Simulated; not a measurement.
# Zr4O8, r2SCAN: a self-consistent calculation at fixed positions

Program: an electronic-structure code (development build), plane waves with its own PAW datasets. The cell is strained, with displaced atoms. It was generated, and needn't be a real material.

## Input

Lengths are in Å, energies in eV and positions fractional. Keys for the starting density, mixing and convergence are left out.

```yaml
crystal:
  lattice:
    - [5.147802, 0.012231, -0.005221]
    - [0.012377, 5.133778, -0.025767]
    - [-0.855936, -0.027982, 5.108266]
  atoms:
    - { symbol: Zr, position: [0.275345, 0.055811, 0.21754] }
    - { symbol: Zr, position: [0.721545, 0.533973, 0.284921] }
    - { symbol: Zr, position: [0.723561, 0.958561, 0.788578] }
    - { symbol: Zr, position: [0.255775, 0.459707, 0.699368] }
    - { symbol: O, position: [0.070518, 0.326754, 0.336463] }
    - { symbol: O, position: [0.926872, 0.835605, 0.153996] }
    - { symbol: O, position: [0.932729, 0.659516, 0.657072] }
    - { symbol: O, position: [0.070036, 0.156982, 0.854434] }
    - { symbol: O, position: [0.441308, 0.759667, 0.465531] }
    - { symbol: O, position: [0.545035, 0.253813, 0.008644] }
    - { symbol: O, position: [0.554421, 0.23929, 0.529056] }
    - { symbol: O, position: [0.452315, 0.737835, 0.981099] }
kpoints:
  mp_grid: { grid: [4, 4, 4], shift: [0.5, 0.5, 0.0] }
magnetization:
  spin_polarized: false
scf:
  occupations: { method: fermi_dirac }
  lower_state_search: "off"
hamiltonian:
  pseudopotentials: { kind: paw }
  xc: r2scan
basis:
  ecutwfc: 500
```

## Result

- Free energy: -21352.0559 eV per cell, -1779.3380 eV per atom (its zero depends on the PAW datasets)
- Energy extrapolated to zero smearing: -21352.0559 eV per cell
- Valence electrons: 96
- k-points at the start of the run: 32
- Spin: not polarised

Electrons near each atom are the smooth valence density's integral over a sphere (radii in Å: Zr 1.40, O 0.95). The spheres may overlap, only waves up to 11 Å⁻¹ are summed, and the values aren't ionic charges.

| Atom | Electrons |
|---|---|
| Zr 1 | 10.63 |
| Zr 2 | 10.36 |
| Zr 3 | 10.45 |
| Zr 4 | 10.49 |
| O 5 | 5.94 |
| O 6 | 5.84 |
| O 7 | 5.90 |
| O 8 | 5.88 |
| O 9 | 5.84 |
| O 10 | 5.86 |
| O 11 | 5.87 |
| O 12 | 5.83 |

Long-wave Fourier components of the smooth valence density, as its integral over the cell times exp(-iG·r), in electrons:

| h k l | d, Å | Re | Im |
|---|---|---|---|
| 0 1 0 | 5.133 | 0.19 | -1.17 |
| 0 0 1 | 5.107 | 0.06 | -0.44 |
| 1 0 0 | 5.076 | -5.66 | -0.39 |
| 1 0 -1 | 3.943 | 0.56 | 0.33 |
| 0 1 -1 | 3.639 | 11.7 | -0.07 |
| 1 1 0 | 3.615 | -8.91 | 0.03 |
| 1 -1 0 | 3.604 | 7.75 | 0.26 |
| 0 1 1 | 3.603 | 11.0 | 0.13 |
| 1 0 1 | 3.334 | -0.60 | 1.42 |
| 1 1 -1 | 3.142 | 24.8 | -0.03 |
| 1 -1 -1 | 3.112 | 24.0 | 1.57 |
| 1 -1 1 | 2.802 | -10.1 | -1.57 |
| 1 1 1 | 2.790 | -13.5 | -0.62 |
| 0 2 0 | 2.567 | -7.40 | -1.38 |

This state isn't known to be the ground state.
